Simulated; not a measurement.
# Ti2Cl2O2, B3LYP: a self-consistent calculation at fixed positions

Program: an electronic-structure code (development build), plane waves with its own PAW datasets. The cell is strained, with displaced atoms. It was generated, and needn't be a real material.

## Input

Lengths are in Å, energies in eV and positions fractional. Keys for the starting density, mixing and convergence are left out.

```yaml
crystal:
  lattice:
    - [3.748626, 0.009987, -0.102855]
    - [0.008906, 3.466022, 0.01667]
    - [-0.217923, 0.039604, 8.371758]
  atoms:
    - { symbol: Ti, position: [0.003913, 0.498594, 0.118968], spin: 1.0 }
    - { symbol: Ti, position: [0.490528, 0.001153, 0.877711], spin: -1.0 }
    - { symbol: Cl, position: [0.015518, 0.003792, 0.319937], spin: 0.0 }
    - { symbol: Cl, position: [0.498315, 0.503702, 0.673639], spin: 0.0 }
    - { symbol: O, position: [0.999825, 0.999829, 0.930292], spin: 0.0 }
    - { symbol: O, position: [0.502474, 0.496743, 0.062825], spin: 0.0 }
kpoints:
  mp_grid: { grid: [5, 5, 2], shift: [0, 0, 0] }
magnetization:
  spin_polarized: true
scf:
  occupations: { method: fermi_dirac }
hamiltonian:
  pseudopotentials: { kind: paw }
  xc: b3lyp
basis:
  ecutwfc: 420
```

## Result

- Free energy: -8329.0759 eV per cell, -1388.1793 eV per atom (its zero depends on the PAW datasets)
- Energy extrapolated to zero smearing: -8329.0759 eV per cell
- Valence electrons: 50
- k-points at the start of the run: 26
- Spin: collinear
- Total spin moment of the cell: about 0.0 μB

Electrons near each atom are the smooth valence density's integral over a sphere (radii in Å: Ti 1.40, Cl 1.28, O 0.95). The spheres may overlap, only waves up to 11 Å⁻¹ are summed, and the values aren't ionic charges. The spin moments are the program's own, from other spheres that don't overlap.

| Atom | Electrons | Spin moment, μB |
|---|---|---|
| Ti 1 | 11.21 | 0.68 |
| Ti 2 | 11.22 | -0.68 |
| Cl 3 | 6.28 | 0.01 |
| Cl 4 | 6.28 | -0.01 |
| O 5 | 5.80 | 0.03 |
| O 6 | 5.80 | -0.03 |

Long-wave Fourier components of the smooth valence density, as its integral over the cell times exp(-iG·r), in electrons:

| h k l | d, Å | Re | Im |
|---|---|---|---|
| 0 0 1 | 8.362 | 20.8 | 0.29 |
| 0 0 2 | 4.181 | 2.01 | 0.07 |
| 1 0 0 | 3.745 | -0.01 | -1.08 |
| 1 0 -1 | 3.488 | 0.31 | 14.4 |
| 0 1 0 | 3.466 | 0.00 | -0.23 |
| 1 0 1 | 3.351 | 0.10 | -14.3 |
| 0 1 1 | 3.213 | -0.26 | 7.01 |
| 0 1 -1 | 3.191 | 0.17 | -7.36 |
| 1 0 -2 | 2.867 | -0.69 | 2.54 |
| 0 0 3 | 2.787 | 0.11 | 0.28 |
| 1 0 2 | 2.718 | 0.29 | -2.17 |
| 0 1 2 | 2.681 | -0.69 | 23.9 |
| 0 1 -2 | 2.656 | -0.75 | -23.7 |
| 1 1 0 | 2.551 | 0.76 | -0.56 |

This state isn't known to be the ground state. A hybrid can settle in a wrong state on a partly filled d or f shell, so these values are doubtful.
